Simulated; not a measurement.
# HfSn, PBE: a self-consistent calculation at fixed positions

Program: an electronic-structure code (development build), plane waves with its own PAW datasets. The cell is a known structure type with other elements put in, at an estimated volume. It was generated, and needn't be a real material.

## Input

Lengths are in Å, energies in eV and positions fractional. Keys for the starting density, mixing and convergence are left out.

```yaml
crystal:
  lattice:
    - [0.0, 2.670024, 2.670024]
    - [2.670024, 0.0, 2.670024]
    - [2.670024, 2.670024, 0.0]
  atoms:
    - { symbol: Hf, position: [0.0, 0.0, 0.0] }
    - { symbol: Sn, position: [0.5, 0.5, 0.5] }
kpoints:
  mp_grid: { grid: [6, 6, 6], shift: [0.0, 0.0, 0.0] }
magnetization:
  spin_polarized: false
scf:
  occupations: { method: cold, width: 0.0254 }
  lower_state_search: "off"
hamiltonian:
  pseudopotentials: { kind: paw }
  xc: pbe
basis:
  ecutwfc: 420
```

## Result

- Free energy: -21744.6661 eV per cell, -10872.3331 eV per atom (its zero depends on the PAW datasets)
- Energy extrapolated to zero smearing: -21744.6660 eV per cell
- Valence electrons: 40
- k-points at the start of the run: 16
- Spin: not polarised

Electrons near each atom are the smooth valence density's integral over a sphere (radii in Å: Hf 1.40, Sn 1.40). The spheres may overlap, only waves up to 11 Å⁻¹ are summed, and the values aren't ionic charges.

| Atom | Electrons |
|---|---|
| Hf 1 | 24.36 |
| Sn 2 | 12.96 |

Long-wave Fourier components of the smooth valence density, as its integral over the cell times exp(-iG·r), in electrons:

| h k l | d, Å | Re | Im |
|---|---|---|---|
| 0 1 0 | 3.083 | 9.32 | 0.00 |
| 1 0 0 | 3.083 | 9.32 | 0.00 |
| 1 1 1 | 3.083 | 9.32 | 0.00 |
| 0 0 1 | 3.083 | 9.32 | 0.00 |
| 0 1 1 | 2.670 | 23.3 | 0.00 |
| 1 0 1 | 2.670 | 23.3 | 0.00 |
| 1 1 0 | 2.670 | 23.3 | 0.00 |
| 1 1 2 | 1.888 | 16.1 | 0.00 |
| 1 -1 0 | 1.888 | 16.1 | 0.00 |
| 1 2 1 | 1.888 | 16.1 | 0.00 |
| 2 1 1 | 1.888 | 16.1 | 0.00 |
| 0 1 -1 | 1.888 | 16.1 | 0.00 |
| 1 0 -1 | 1.888 | 16.1 | 0.00 |
| 0 2 1 | 1.610 | 5.26 | 0.00 |

This state isn't known to be the ground state.
